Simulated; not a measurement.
# CuF, r2SCAN: a self-consistent calculation at fixed positions

Program: an electronic-structure code (development build), plane waves with its own PAW datasets. The cell is a slab in vacuum. It was generated, and needn't be a real material.

## Input

Lengths are in Å, energies in eV and positions fractional. Keys for the starting density, mixing and convergence are left out.

```yaml
crystal:
  lattice:
    - [3.067287, 0.0, 0.0]
    - [-1.337071, 2.656122, 0.0]
    - [0.0, 0.0, 17.64417081]
  atoms:
    - { symbol: Cu, position: [0.865977, 0.123119, 0.48174551] }
    - { symbol: F, position: [0.482171, 0.362404, 0.51825449] }
kpoints:
  mp_grid: { grid: [7, 7, 1], shift: [0.5, 0.0, 0.0] }
magnetization:
  spin_polarized: false
scf:
  occupations: { method: fermi_dirac }
  lower_state_search: "off"
hamiltonian:
  pseudopotentials: { kind: paw }
  xc: r2scan
efield:
  axis: 3
  dipole_correction: true
basis:
  ecutwfc: 500
```

## Result

- Free energy: -7439.2258 eV per cell, -3719.6129 eV per atom (its zero depends on the PAW datasets)
- Energy extrapolated to zero smearing: -7439.2200 eV per cell
- Valence electrons: 26
- k-points at the start of the run: 25
- Spin: not polarised

Electrons near each atom are the smooth valence density's integral over a sphere (radii in Å: Cu 1.40, F 0.96). The spheres may overlap, only waves up to 11 Å⁻¹ are summed, and the values aren't ionic charges.

| Atom | Electrons |
|---|---|
| Cu 1 | 19.25 |
| F 2 | 6.84 |

Long-wave Fourier components of the smooth valence density, as its integral over the cell times exp(-iG·r), in electrons:

| h k l | d, Å | Re | Im |
|---|---|---|---|
| 0 0 1 | 17.644 | -25.6 | -1.35 |
| 0 0 2 | 8.822 | 24.4 | 2.59 |
| 0 0 3 | 5.881 | -22.7 | -3.68 |
| 0 0 4 | 4.411 | 20.4 | 4.57 |
| 0 0 5 | 3.529 | -17.9 | -5.26 |
| 0 0 6 | 2.941 | 15.3 | 5.78 |
| 1 0 0 | 2.740 | 4.18 | 9.87 |
| 1 0 1 | 2.707 | -2.87 | -11.4 |
| 1 0 -1 | 2.707 | -5.40 | -8.09 |
| 0 1 0 | 2.656 | 6.50 | -13.5 |
| 0 1 1 | 2.627 | -7.08 | 11.8 |
| 0 1 -1 | 2.627 | -5.77 | 14.8 |
| 1 0 2 | 2.616 | 1.55 | 12.6 |
| 1 0 -2 | 2.616 | 6.47 | 6.15 |

This state isn't known to be the ground state.
